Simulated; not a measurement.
# Co8Tm2B2, r2SCAN: a self-consistent calculation at fixed positions

Program: an electronic-structure code (development build), plane waves with its own PAW datasets. The cell is a known structure type with other elements put in, at an estimated volume. It was generated, and needn't be a real material.

## Input

Lengths are in Å, energies in eV and positions fractional. Keys for the starting density, mixing and convergence are left out.

```yaml
crystal:
  lattice:
    - [4.95284, 0.0, 0.0]
    - [-2.47642, 4.289289, 0.0]
    - [0.0, 0.0, 6.907015]
  atoms:
    - { symbol: Co, position: [0.3333, 0.6667, 0.0] }
    - { symbol: Co, position: [0.6666, 0.3333, 0.0] }
    - { symbol: Tm, position: [0.0, 0.0, 0.0] }
    - { symbol: Co, position: [0.5, 0.0, 0.287] }
    - { symbol: Co, position: [0.5, 0.5, 0.287] }
    - { symbol: Co, position: [0.0, 0.5, 0.287] }
    - { symbol: Co, position: [0.0, 0.5, 0.713] }
    - { symbol: Co, position: [0.5, 0.5, 0.713] }
    - { symbol: Co, position: [0.5, 0.0, 0.713] }
    - { symbol: B, position: [0.3333, 0.6667, 0.5] }
    - { symbol: B, position: [0.6666, 0.3333, 0.5] }
    - { symbol: Tm, position: [0.0, 0.0, 0.5] }
kpoints:
  mp_grid: { grid: [4, 4, 3], shift: [0.0, 0.0, 0.5] }
magnetization:
  spin_polarized: false
scf:
  occupations: { method: cold, width: 0.0402 }
hamiltonian:
  pseudopotentials: { kind: paw }
  xc: r2scan
basis:
  ecutwfc: 500
```

## Result

- Free energy: -67208.7195 eV per cell, -5600.7266 eV per atom (its zero depends on the PAW datasets)
- Energy extrapolated to zero smearing: -67208.7177 eV per cell
- Valence electrons: 188
- k-points at the start of the run: 26 (the crystal's symmetry wasn't imposed)
- Spin: not polarised

Electrons near each atom are the smooth valence density's integral over a sphere (radii in Å: Co 1.39, Tm 1.40, B 1.15). The spheres may overlap, only waves up to 11 Å⁻¹ are summed, and the values aren't ionic charges.

| Atom | Electrons |
|---|---|
| Co 1 | 16.81 |
| Co 2 | 16.81 |
| Tm 3 | 20.91 |
| Co 4 | 17.22 |
| Co 5 | 17.22 |
| Co 6 | 17.22 |
| Co 7 | 17.22 |
| Co 8 | 17.22 |
| Co 9 | 17.22 |
| B 10 | 3.17 |
| B 11 | 3.17 |
| Tm 12 | 20.93 |

Long-wave Fourier components of the smooth valence density, as its integral over the cell times exp(-iG·r), in electrons:

| h k l | d, Å | Re | Im |
|---|---|---|---|
| 0 0 1 | 6.907 | 4.66 | 0.00 |
| 0 1 0 | 4.289 | -8.43 | 0.00 |
| 1 0 0 | 4.289 | -8.44 | -0.01 |
| 1 -1 0 | 4.289 | -8.44 | -0.01 |
| 0 1 1 | 3.644 | -5.65 | 0.00 |
| 0 1 -1 | 3.644 | -5.65 | 0.00 |
| 1 0 1 | 3.644 | -5.65 | 0.00 |
| 1 0 -1 | 3.644 | -5.65 | 0.00 |
| 1 -1 1 | 3.644 | -5.65 | 0.00 |
| 1 -1 -1 | 3.644 | -5.65 | 0.00 |
| 0 0 2 | 3.454 | -7.95 | 0.00 |
| 0 1 2 | 2.690 | 37.7 | 0.00 |
| 0 1 -2 | 2.690 | 37.7 | 0.00 |
| 1 0 2 | 2.690 | 37.7 | 0.00 |

This state isn't known to be the ground state.
